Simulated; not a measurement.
# Sn2Mn2O6, r2SCAN: a self-consistent calculation at fixed positions

Program: an electronic-structure code (development build), plane waves with its own PAW datasets. The cell is a known structure type with other elements put in, at an estimated volume. It was generated, and needn't be a real material.

## Input

Lengths are in Å, energies in eV and positions fractional. Keys for the starting density, mixing and convergence are left out.

```yaml
crystal:
  lattice:
    - [2.50012136, 4.33033372, 0.0]
    - [-2.50012136, 4.33033372, 0.0]
    - [0.0, -2.88688915, 4.77954503]
  atoms:
    - { symbol: Sn, position: [0.15768, 0.15768, 0.47304] }
    - { symbol: Sn, position: [0.84232, 0.84232, 0.52696] }
    - { symbol: Mn, position: [0.3597, 0.3597, 0.0791] }
    - { symbol: Mn, position: [0.6403, 0.6403, 0.9209] }
    - { symbol: O, position: [0.56217, 0.95547, 0.72231] }
    - { symbol: O, position: [0.20467, 0.56217, 0.72231] }
    - { symbol: O, position: [0.95547, 0.20467, 0.72231] }
    - { symbol: O, position: [0.43783, 0.04453, 0.27769] }
    - { symbol: O, position: [0.79533, 0.43783, 0.27769] }
    - { symbol: O, position: [0.04453, 0.79533, 0.27769] }
kpoints:
  mp_grid: { grid: [4, 4, 4], shift: [0.0, 0.0, 0.5] }
magnetization:
  spin_polarized: false
scf:
  occupations: { method: cold, width: 0.1055 }
  lower_state_search: "off"
hamiltonian:
  pseudopotentials: { kind: paw }
  xc: r2scan
total_charge: -2
basis:
  ecutwfc: 500
```

## Result

- Free energy: -23258.9069 eV per cell, -2325.8907 eV per atom (its zero depends on the PAW datasets)
- Energy extrapolated to zero smearing: -23258.9174 eV per cell
- Valence electrons: 96
- k-points at the start of the run: 12
- Spin: not polarised

Electrons near each atom are the smooth valence density's integral over a sphere (radii in Å: Sn 1.40, Mn 1.40, O 0.95). The spheres may overlap, only waves up to 11 Å⁻¹ are summed, and the values aren't ionic charges.

| Atom | Electrons |
|---|---|
| Sn 1 | 14.27 |
| Sn 2 | 14.27 |
| Mn 3 | 14.77 |
| Mn 4 | 14.77 |
| O 5 | 6.01 |
| O 6 | 6.01 |
| O 7 | 6.01 |
| O 8 | 6.01 |
| O 9 | 6.01 |
| O 10 | 6.01 |

Long-wave Fourier components of the smooth valence density, as its integral over the cell times exp(-iG·r), in electrons:

| h k l | d, Å | Re | Im |
|---|---|---|---|
| 0 0 1 | 4.779 | -4.33 | 0.00 |
| 1 1 -1 | 4.145 | -1.33 | 0.00 |
| 0 1 0 | 4.145 | -1.33 | 0.00 |
| 1 0 0 | 4.145 | -1.33 | 0.00 |
| 0 1 -1 | 3.707 | -15.5 | 0.00 |
| 1 0 -1 | 3.707 | -15.5 | 0.00 |
| 1 1 0 | 3.707 | -15.5 | 0.00 |
| 0 1 1 | 2.761 | -26.8 | 0.00 |
| 1 0 1 | 2.761 | -26.8 | 0.00 |
| 1 1 -2 | 2.761 | -26.8 | 0.00 |
| 1 2 -1 | 2.500 | 21.4 | 0.00 |
| 1 -1 0 | 2.500 | 21.4 | 0.00 |
| 2 1 -1 | 2.500 | 21.4 | 0.00 |
| 0 1 -2 | 2.391 | 7.11 | 0.00 |

This state isn't known to be the ground state.
